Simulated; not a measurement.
# F4O4Cl4Pb8, LDA: a self-consistent calculation at fixed positions

Program: an electronic-structure code (development build), plane waves with its own PAW datasets. The cell is strained, with displaced atoms. It was generated, and needn't be a real material.

## Input

Lengths are in Å, energies in eV and positions fractional. Keys for the starting density, mixing and convergence are left out.

```yaml
crystal:
  lattice:
    - [-5.819397, 0.053497, 0.037451]
    - [0.039069, -8.668223, 6.019803]
    - [-0.067458, 2.99241, 6.160912]
  atoms:
    - { symbol: F, position: [0.486342, 0.117697, 0.351658] }
    - { symbol: F, position: [0.504908, 0.631114, 0.851793] }
    - { symbol: F, position: [0.481868, 0.384319, 0.104513] }
    - { symbol: F, position: [0.485276, 0.876144, 0.635712] }
    - { symbol: O, position: [0.022074, 0.125372, 0.373685] }
    - { symbol: O, position: [0.000673, 0.624193, 0.879476] }
    - { symbol: O, position: [0.967209, 0.366786, 0.11632] }
    - { symbol: O, position: [0.012421, 0.883133, 0.635393] }
    - { symbol: Cl, position: [0.791127, 0.11147, 0.84173] }
    - { symbol: Cl, position: [0.7661, 0.62043, 0.371203] }
    - { symbol: Cl, position: [0.215866, 0.357401, 0.61109] }
    - { symbol: Cl, position: [0.19875, 0.866799, 0.114664] }
    - { symbol: Pb, position: [0.800479, 0.45537, 0.862954] }
    - { symbol: Pb, position: [0.771106, 0.947631, 0.366832] }
    - { symbol: Pb, position: [0.2303, 0.187898, 0.079649] }
    - { symbol: Pb, position: [0.205511, 0.705039, 0.584095] }
    - { symbol: Pb, position: [0.768108, 0.298485, 0.401893] }
    - { symbol: Pb, position: [0.795405, 0.81202, 0.882693] }
    - { symbol: Pb, position: [0.208484, 0.065986, 0.6327] }
    - { symbol: Pb, position: [0.164582, 0.554332, 0.125816] }
kpoints:
  mp_grid: { grid: [3, 2, 3], shift: [0.0, 0.5, 0.5] }
magnetization:
  spin_polarized: false
scf:
  occupations: { method: fermi_dirac }
  lower_state_search: "off"
hamiltonian:
  pseudopotentials: { kind: paw }
  xc: lda
basis:
  ecutwfc: 420
```

## Result

- Free energy: -102398.7530 eV per cell, -5119.9377 eV per atom (its zero depends on the PAW datasets)
- Energy extrapolated to zero smearing: -102398.7530 eV per cell
- Valence electrons: 192
- k-points at the start of the run: 9
- Spin: not polarised

Electrons near each atom are the smooth valence density's integral over a sphere (radii in Å: F 0.96, O 0.95, Cl 1.28, Pb 1.40). The spheres may overlap, only waves up to 11 Å⁻¹ are summed, and the values aren't ionic charges.

| Atom | Electrons |
|---|---|
| F 1 | 6.66 |
| F 2 | 6.63 |
| F 3 | 6.63 |
| F 4 | 6.65 |
| O 5 | 5.64 |
| O 6 | 5.75 |
| O 7 | 5.66 |
| O 8 | 5.68 |
| Cl 9 | 6.15 |
| Cl 10 | 6.13 |
| Cl 11 | 6.13 |
| Cl 12 | 6.14 |
| Pb 13 | 12.10 |
| Pb 14 | 11.86 |
| Pb 15 | 11.81 |
| Pb 16 | 11.86 |
| Pb 17 | 11.85 |
| Pb 18 | 11.98 |
| Pb 19 | 12.05 |
| Pb 20 | 12.12 |

Long-wave Fourier components of the smooth valence density, as its integral over the cell times exp(-iG·r), in electrons:

| h k l | d, Å | Re | Im |
|---|---|---|---|
| 0 1 0 | 10.427 | 2.86 | 0.04 |
| 0 0 1 | 6.766 | 0.03 | 3.93 |
| 0 1 1 | 6.124 | -54.8 | 1.73 |
| 1 0 0 | 5.818 | 23.9 | -0.35 |
| 0 1 -1 | 5.314 | -3.37 | -0.96 |
| 0 2 0 | 5.213 | 0.54 | -2.15 |
| 1 -1 0 | 5.104 | -0.92 | -5.44 |
| 1 1 0 | 5.058 | -4.27 | -0.78 |
| 0 2 1 | 4.477 | 2.11 | -0.24 |
| 1 0 1 | 4.458 | 3.25 | 1.30 |
| 1 0 -1 | 4.366 | 3.23 | -1.55 |
| 1 1 1 | 4.245 | -1.24 | 3.36 |
| 1 -1 -1 | 4.191 | 4.33 | -7.60 |
| 1 -1 1 | 3.967 | 14.2 | 2.09 |

This state isn't known to be the ground state.
